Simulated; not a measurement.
# In2Ni2, r2SCAN: a self-consistent calculation at fixed positions

Program: an electronic-structure code (development build), plane waves with its own PAW datasets. The cell is a known structure type with other elements put in, at an estimated volume. It was generated, and needn't be a real material.

## Input

Lengths are in Å, energies in eV and positions fractional. Keys for the starting density, mixing and convergence are left out.

```yaml
crystal:
  lattice:
    - [3.581066, 0.0, 0.0]
    - [-1.790533, 3.101297, 0.0]
    - [0.0, 0.0, 5.770453]
  atoms:
    - { symbol: In, position: [0.33333, 0.66667, 0.0] }
    - { symbol: In, position: [0.66666, 0.33333, 0.5] }
    - { symbol: Ni, position: [0.33333, 0.66667, 0.385] }
    - { symbol: Ni, position: [0.66666, 0.33333, 0.885] }
kpoints:
  mp_grid: { grid: [6, 6, 3], shift: [0.0, 0.0, 0.0] }
magnetization:
  spin_polarized: false
scf:
  occupations: { method: fermi_dirac }
  lower_state_search: "off"
hamiltonian:
  pseudopotentials: { kind: paw }
  xc: r2scan
basis:
  ecutwfc: 500
```

## Result

- Free energy: -22907.9088 eV per cell, -5726.9772 eV per atom (its zero depends on the PAW datasets)
- Energy extrapolated to zero smearing: -22907.8727 eV per cell
- Valence electrons: 62
- k-points at the start of the run: 14
- Spin: not polarised

Electrons near each atom are the smooth valence density's integral over a sphere (radii in Å: In 1.40, Ni 1.38). The spheres may overlap, only waves up to 11 Å⁻¹ are summed, and the values aren't ionic charges.

| Atom | Electrons |
|---|---|
| In 1 | 12.30 |
| In 2 | 12.30 |
| Ni 3 | 18.53 |
| Ni 4 | 18.53 |

Long-wave Fourier components of the smooth valence density, as the integral over the cell of the density times exp(-iG·r), in electrons:

| h k l | d, Å | Re | Im |
|---|---|---|---|
| 0 1 0 | 3.101 | -21.7 | 0.00 |
| 1 0 0 | 3.101 | -21.7 | 0.00 |
| 1 -1 0 | 3.101 | -21.7 | 0.00 |
| 0 0 2 | 2.885 | 17.9 | 26.7 |
| 0 1 1 | 2.732 | 15.0 | -5.00 |
| 0 1 -1 | 2.732 | -15.0 | -5.00 |
| 1 0 1 | 2.732 | -15.0 | 5.00 |
| 1 0 -1 | 2.732 | 15.0 | 5.00 |
| 1 -1 1 | 2.732 | 15.0 | -5.00 |
| 1 -1 -1 | 2.732 | -15.0 | -5.00 |
| 0 1 2 | 2.112 | -6.50 | -10.9 |
| 0 1 -2 | 2.112 | -6.50 | 10.9 |
| 1 0 2 | 2.112 | -6.50 | -10.9 |
| 1 0 -2 | 2.112 | -6.50 | 10.9 |

This state isn't known to be the ground state. Spin polarisation was switched off, and a magnetic state may lie much lower.
